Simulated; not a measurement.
# NaAs, PBE: a self-consistent calculation at fixed positions

Program: an electronic-structure code (development build), plane waves with its own PAW datasets. The system is an isolated atom, molecule or cluster in a periodic box.

## Input

Lengths are in Å, energies in eV and positions fractional. Keys for the starting density, mixing and convergence are left out.

```yaml
crystal:
  lattice:
    - [9.389855, 0.0, 0.0]
    - [0.0, 9.498976, 0.0]
    - [0.0, 0.0, 8.259722]
  atoms:
    - { symbol: Na, position: [0.562654, 0.24734, 0.205206] }
    - { symbol: As, position: [0.654, 0.145234, 0.887337] }
kpoints:
  mp_grid: { grid: [1, 1, 1], shift: [0.0, 0.0, 0.0] }
magnetization:
  spin_polarized: false
scf:
  occupations: { method: fermi_dirac }
  lower_state_search: "off"
hamiltonian:
  pseudopotentials: { kind: paw }
  xc: pbe
basis:
  ecutwfc: 420
```

## Result

- Free energy: -6339.2959 eV per cell, -3169.6480 eV per atom (its zero depends on the PAW datasets)
- Energy extrapolated to zero smearing: -6339.1387 eV per cell
- Valence electrons: 24
- k-points at the start of the run: 1
- Spin: not polarised

Electrons near each atom are the smooth valence density's integral over a sphere (radii in Å: Na 1.40, As 1.40). The spheres may overlap, only waves up to 11 Å⁻¹ are summed, and the values aren't ionic charges.

| Atom | Electrons |
|---|---|
| Na 1 | 8.16 |
| As 2 | 13.60 |

Long-wave Fourier components of the smooth valence density, as its integral over the cell times exp(-iG·r), in electrons:

| h k l | d, Å | Re | Im |
|---|---|---|---|
| 0 1 0 | 9.499 | 9.12 | -19.8 |
| 1 0 0 | 9.390 | -15.9 | 15.2 |
| 0 0 1 | 8.260 | 13.3 | 1.53 |
| 1 1 0 | 6.678 | 7.16 | 20.6 |
| 1 -1 0 | 6.678 | -17.1 | -6.58 |
| 0 1 1 | 6.233 | 5.78 | -5.32 |
| 0 1 -1 | 6.233 | 6.95 | -15.8 |
| 1 0 1 | 6.202 | -12.4 | 11.4 |
| 1 0 -1 | 6.202 | -3.72 | 7.45 |
| 1 1 1 | 5.193 | 2.68 | 11.3 |
| 1 1 -1 | 5.193 | 4.98 | 11.6 |
| 1 -1 1 | 5.193 | -18.0 | -6.96 |
| 1 -1 -1 | 5.193 | -3.56 | 3.81 |
| 0 2 0 | 4.750 | -10.8 | -12.5 |

This state isn't known to be the ground state.
